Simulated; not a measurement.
# Cr2Cl4, HSE06: a self-consistent calculation at fixed positions

Program: an electronic-structure code (development build), plane waves with its own PAW datasets. The cell is a known structure type with other elements put in, at an estimated volume. It was generated, and needn't be a real material.

## Input

Lengths are in Å, energies in eV and positions fractional. Keys for the starting density, mixing and convergence are left out.

```yaml
crystal:
  lattice:
    - [3.752811, 0.0, 0.0]
    - [0.0, 3.289866, 0.0]
    - [0.0, 0.0, 10.834888]
  atoms:
    - { symbol: Cr, position: [0.0, 0.5, 0.0], spin: 3.0 }
    - { symbol: Cr, position: [0.5, 0.0, 0.5], spin: 3.0 }
    - { symbol: Cl, position: [0.173, 0.0, 0.132] }
    - { symbol: Cl, position: [0.327, 0.5, 0.632] }
    - { symbol: Cl, position: [0.673, 0.5, 0.368] }
    - { symbol: Cl, position: [0.827, 0.0, 0.868] }
kpoints:
  mp_grid: { grid: [3, 3, 1], shift: [0, 0, 0] }
magnetization:
  spin_polarized: true
scf:
  occupations: { method: fermi_dirac }
hamiltonian:
  pseudopotentials: { kind: paw }
  xc: hse06
basis:
  ecutwfc: 420
```

## Result

The hybrid ran on the mesh above. Its free energy and density were then corrected to a 5×6×2 mesh, by adding the change that a PBE run showed between the two meshes.

- Free energy: -11081.7211 eV per cell, -1846.9535 eV per atom (its zero depends on the PAW datasets)
- Valence electrons: 56
- k-points at the start of the run: 4
- Spin: collinear
- Total spin moment of the cell: about 8.0 μB

Electrons near each atom are the smooth valence density's integral over a sphere (radii in Å: Cr 1.40, Cl 1.28). The spheres may overlap, only waves up to 11 Å⁻¹ are summed, and the values aren't ionic charges. The spin moments are the program's own, from other spheres that don't overlap.

| Atom | Electrons | Spin moment, μB |
|---|---|---|
| Cr 1 | 13.40 | 3.31 |
| Cr 2 | 13.40 | 3.31 |
| Cl 3 | 6.36 | 0.00 |
| Cl 4 | 6.36 | 0.00 |
| Cl 5 | 6.36 | 0.00 |
| Cl 6 | 6.36 | 0.00 |

Long-wave Fourier components of the smooth valence density, as its integral over the cell times exp(-iG·r), in electrons:

| h k l | d, Å | Re | Im |
|---|---|---|---|
| 0 0 2 | 5.417 | 22.0 | 0.00 |
| 1 0 1 | 3.546 | 26.0 | 0.00 |
| 1 0 -1 | 3.546 | 26.0 | 0.00 |
| 0 1 1 | 3.148 | -8.93 | 0.00 |
| 0 1 -1 | 3.148 | -8.93 | 0.00 |
| 1 0 2 | 3.085 | -12.9 | 0.00 |
| 1 0 -2 | 3.085 | 12.9 | 0.00 |
| 0 0 4 | 2.709 | 5.72 | 0.00 |
| 1 0 3 | 2.602 | 13.0 | 0.00 |
| 1 0 -3 | 2.602 | 13.0 | 0.00 |
| 1 1 0 | 2.474 | -11.7 | 0.00 |
| 1 -1 0 | 2.474 | -11.7 | 0.00 |
| 0 1 3 | 2.432 | -23.8 | 0.00 |
| 0 1 -3 | 2.432 | -23.8 | 0.00 |

This state isn't known to be the ground state.
